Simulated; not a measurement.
# Zn2Te2N4H7, a composed functional: a self-consistent calculation at fixed positions

Program: an electronic-structure code (development build), plane waves with its own PAW datasets. The cell is a crystal's, with a point defect. It was generated, and needn't be a real material.

## Input

Lengths are in Å, energies in eV and positions fractional. Keys for the starting density, mixing and convergence are left out.

```yaml
crystal:
  lattice:
    - [4.279874, -0.018252, -0.005047]
    - [-0.029852, 6.950094, -0.053452]
    - [-1.157496, -0.050944, 7.331305]
  atoms:
    - { symbol: Zn, position: [0.800477, 0.947141, 0.554911] }
    - { symbol: Zn, position: [0.2421, 0.446062, 0.465625] }
    - { symbol: Te, position: [0.781175, 0.326379, 0.620448] }
    - { symbol: Te, position: [0.213322, 0.833266, 0.364361] }
    - { symbol: "N", position: [0.828282, 0.833508, 0.79411] }
    - { symbol: "N", position: [0.180585, 0.328491, 0.194378] }
    - { symbol: H, position: [0.795442, 0.692748, 0.799321] }
    - { symbol: H, position: [0.185885, 0.188468, 0.192018] }
    - { symbol: H, position: [0.070704, 0.867189, 0.872819] }
    - { symbol: H, position: [0.93029, 0.372345, 0.130768] }
    - { symbol: "N", position: [0.592607, 0.908696, 0.935773] }
    - { symbol: "N", position: [0.404638, 0.399732, 0.068828] }
    - { symbol: H, position: [0.606039, 0.05122, 0.914616] }
    - { symbol: H, position: [0.390491, 0.548073, 0.091347] }
    - { symbol: H, position: [0.757578, 0.869477, 0.058212] }
kpoints:
  mp_grid: { grid: [4, 3, 3], shift: [0.5, 0.5, 0.0] }
magnetization:
  spin_polarized: false
scf:
  occupations: { method: cold, width: 0.0234 }
  lower_state_search: "off"
hamiltonian:
  pseudopotentials: { kind: paw }
  xc: { exchange: { b88: 0.29, pbe: 0.71 }, correlation: pbesol }
basis:
  ecutwfc: 420
```

## Result

- Free energy: -22299.6980 eV per cell, -1486.6465 eV per atom (its zero depends on the PAW datasets)
- Energy extrapolated to zero smearing: -22299.6976 eV per cell
- Valence electrons: 83
- k-points at the start of the run: 18
- Spin: not polarised

Electrons near each atom are the smooth valence density's integral over a sphere (radii in Å: Zn 1.40, Te 1.40, N 1.02, H 0.66). The spheres may overlap, only waves up to 11 Å⁻¹ are summed, and the values aren't ionic charges.

| Atom | Electrons |
|---|---|
| Zn 1 | 11.47 |
| Zn 2 | 11.30 |
| Te 3 | 14.22 |
| Te 4 | 14.17 |
| N 5 | 5.24 |
| N 6 | 5.29 |
| H 7 | 1.01 |
| H 8 | 1.05 |
| H 9 | 0.78 |
| H 10 | 0.74 |
| N 11 | 5.14 |
| N 12 | 4.92 |
| H 13 | 0.98 |
| H 14 | 0.93 |
| H 15 | 0.83 |

Long-wave Fourier components of the smooth valence density, as its integral over the cell times exp(-iG·r), in electrons:

| h k l | d, Å | Re | Im |
|---|---|---|---|
| 0 0 1 | 7.329 | -25.8 | 0.06 |
| 0 1 0 | 6.949 | 1.41 | -0.02 |
| 0 1 -1 | 5.082 | -2.68 | -2.92 |
| 0 1 1 | 5.005 | 4.56 | 5.25 |
| 1 0 0 | 4.226 | 6.04 | 0.12 |
| 1 0 -1 | 3.939 | 19.1 | -0.46 |
| 0 0 2 | 3.665 | 13.8 | -3.06 |
| 1 -1 0 | 3.629 | -1.03 | 12.6 |
| 1 1 0 | 3.594 | 6.15 | 15.2 |
| 0 2 0 | 3.475 | 1.46 | 42.8 |
| 1 0 1 | 3.435 | -39.0 | 0.84 |
| 1 -1 -1 | 3.430 | 10.2 | -2.95 |
| 1 1 -1 | 3.424 | -12.0 | -3.48 |
| 0 1 -2 | 3.262 | 20.4 | -10.6 |

This state isn't known to be the ground state.
